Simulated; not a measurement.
# K2OsCl6, PBE +U: a self-consistent calculation at fixed positions

Program: an electronic-structure code (development build), plane waves with its own PAW datasets. The cell is a slab in vacuum. It was generated, and needn't be a real material.

## Input

Lengths are in Å, energies in eV and positions fractional. Keys for the starting density, mixing and convergence are left out.

```yaml
crystal:
  lattice:
    - [6.669416, 0.0, 0.0]
    - [3.333949, 5.592625, 0.0]
    - [0.0, 0.0, 20.03940684]
  atoms:
    - { symbol: K, position: [0.463135, 0.549523, 0.57190079] }
    - { symbol: K, position: [0.838054, 0.844397, 0.43548438] }
    - { symbol: Os, position: [0.146543, 0.17708, 0.50120955] }
    - { symbol: Cl, position: [0.995726, 0.536506, 0.55840807] }
    - { symbol: Cl, position: [0.486474, 0.020972, 0.55687014] }
    - { symbol: Cl, position: [0.304349, 0.863621, 0.42416425] }
    - { symbol: Cl, position: [0.796268, 0.361372, 0.42618048] }
    - { symbol: Cl, position: [0.304877, 0.340559, 0.42695036] }
    - { symbol: Cl, position: [0.942635, 0.072481, 0.57583575] }
kpoints:
  mp_grid: { grid: [3, 3, 1], shift: [0.0, 0.0, 0.0] }
magnetization:
  spin_polarized: false
scf:
  occupations: { method: fermi_dirac }
  lower_state_search: "off"
hamiltonian:
  pseudopotentials: { kind: paw }
  xc: pbe
  hubbard:
    projectors: all-electron-ortho-atomic
    sites: [{ species: Os, l: d, u_eff: 3.73 }]
efield:
  axis: 3
  dipole_correction: true
basis:
  ecutwfc: 420
```

## Result

- Free energy: -20942.9664 eV per cell, -2326.9963 eV per atom (its zero depends on the PAW datasets)
- Energy extrapolated to zero smearing: -20942.9356 eV per cell
- Valence electrons: 76
- k-points at the start of the run: 5
- Spin: not polarised

Electrons near each atom are the smooth valence density's integral over a sphere (radii in Å: K 1.40, Os 1.40, Cl 1.28). The spheres may overlap, only waves up to 11 Å⁻¹ are summed, and the values aren't ionic charges.

| Atom | Electrons |
|---|---|
| K 1 | 7.80 |
| K 2 | 7.82 |
| Os 3 | 14.87 |
| Cl 4 | 6.28 |
| Cl 5 | 6.32 |
| Cl 6 | 6.23 |
| Cl 7 | 6.19 |
| Cl 8 | 6.25 |
| Cl 9 | 6.26 |

Eigenvalues of the Hubbard occupation matrices (for one spin):

- Os 3 5d: 0.39 0.46 0.46 0.97 0.98

Long-wave Fourier components of the smooth valence density, as the integral over the cell of the density times exp(-iG·r), in electrons:

| h k l | d, Å | Re | Im |
|---|---|---|---|
| 0 0 1 | 20.039 | -69.3 | -0.81 |
| 0 0 2 | 10.020 | 51.5 | 1.09 |
| 0 0 3 | 6.680 | -28.0 | -0.61 |
| 1 0 0 | 5.729 | 8.11 | -9.73 |
| 1 1 0 | 5.728 | -4.94 | -10.3 |
| 0 1 0 | 5.593 | 5.23 | -10.7 |
| 1 0 1 | 5.508 | -8.00 | 8.63 |
| 1 0 -1 | 5.508 | -7.93 | 10.4 |
| 1 1 1 | 5.508 | 5.72 | 11.7 |
| 1 1 -1 | 5.508 | 5.28 | 8.42 |
| 0 1 1 | 5.387 | -4.97 | 9.65 |
| 0 1 -1 | 5.387 | -5.47 | 11.2 |
| 0 0 4 | 5.010 | 5.46 | -0.49 |
| 1 0 2 | 4.973 | 7.39 | -7.22 |

This state isn't known to be the ground state.
